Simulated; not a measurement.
# Lu, r2SCAN: a self-consistent calculation at fixed positions

Program: an electronic-structure code (development build), plane waves with its own PAW datasets. The cell is a known structure type with other elements put in, then strained and with its atoms displaced. It was generated, and needn't be a real material.

## Input

Lengths are in Å, energies in eV and positions fractional. Keys for the starting density, mixing and convergence are left out.

```yaml
crystal:
  lattice:
    - [3.7242, -0.040867, -0.059227]
    - [-0.041556, 3.849256, -0.039214]
    - [-0.179938, -0.11716, 11.293168]
  atoms:
    - { symbol: Lu, position: [0.523258, 0.492941, 0.491284] }
kpoints:
  mp_grid: { grid: [5, 5, 2], shift: [0.5, 0.5, 0.0] }
magnetization:
  spin_polarized: false
scf:
  occupations: { method: fermi_dirac }
  lower_state_search: "off"
hamiltonian:
  pseudopotentials: { kind: paw }
  xc: r2scan
basis:
  ecutwfc: 500
```

## Result

- Free energy: -14741.0631 eV per cell, -14741.0631 eV per atom (its zero depends on the PAW datasets)
- Energy extrapolated to zero smearing: -14740.9964 eV per cell
- Valence electrons: 25
- k-points at the start of the run: 26
- Spin: not polarised

Electrons near each atom are the smooth valence density's integral over a sphere (radii in Å: Lu 1.40). The spheres may overlap, only waves up to 11 Å⁻¹ are summed, and the values aren't ionic charges.

| Atom | Electrons |
|---|---|
| Lu 1 | 22.53 |

Long-wave Fourier components of the smooth valence density, as its integral over the cell times exp(-iG·r), in electrons:

| h k l | d, Å | Re | Im |
|---|---|---|---|
| 0 0 1 | 11.287 | -24.1 | -1.32 |
| 0 0 2 | 5.644 | 21.8 | 2.40 |
| 0 1 0 | 3.848 | -18.9 | -0.84 |
| 0 0 3 | 3.762 | -19.1 | -3.17 |
| 1 0 0 | 3.722 | -18.5 | 2.72 |
| 0 1 -1 | 3.666 | 18.7 | -0.19 |
| 0 1 1 | 3.619 | 18.5 | 1.84 |
| 1 0 -1 | 3.569 | 18.0 | -3.67 |
| 1 0 1 | 3.502 | 18.2 | -1.67 |
| 0 1 -2 | 3.211 | -17.6 | 1.15 |
| 1 0 -2 | 3.154 | -16.9 | 4.42 |
| 0 1 2 | 3.148 | -17.3 | -2.69 |
| 1 0 2 | 3.062 | -17.2 | 0.63 |
| 0 0 4 | 2.822 | 16.4 | 3.65 |

This state isn't known to be the ground state.
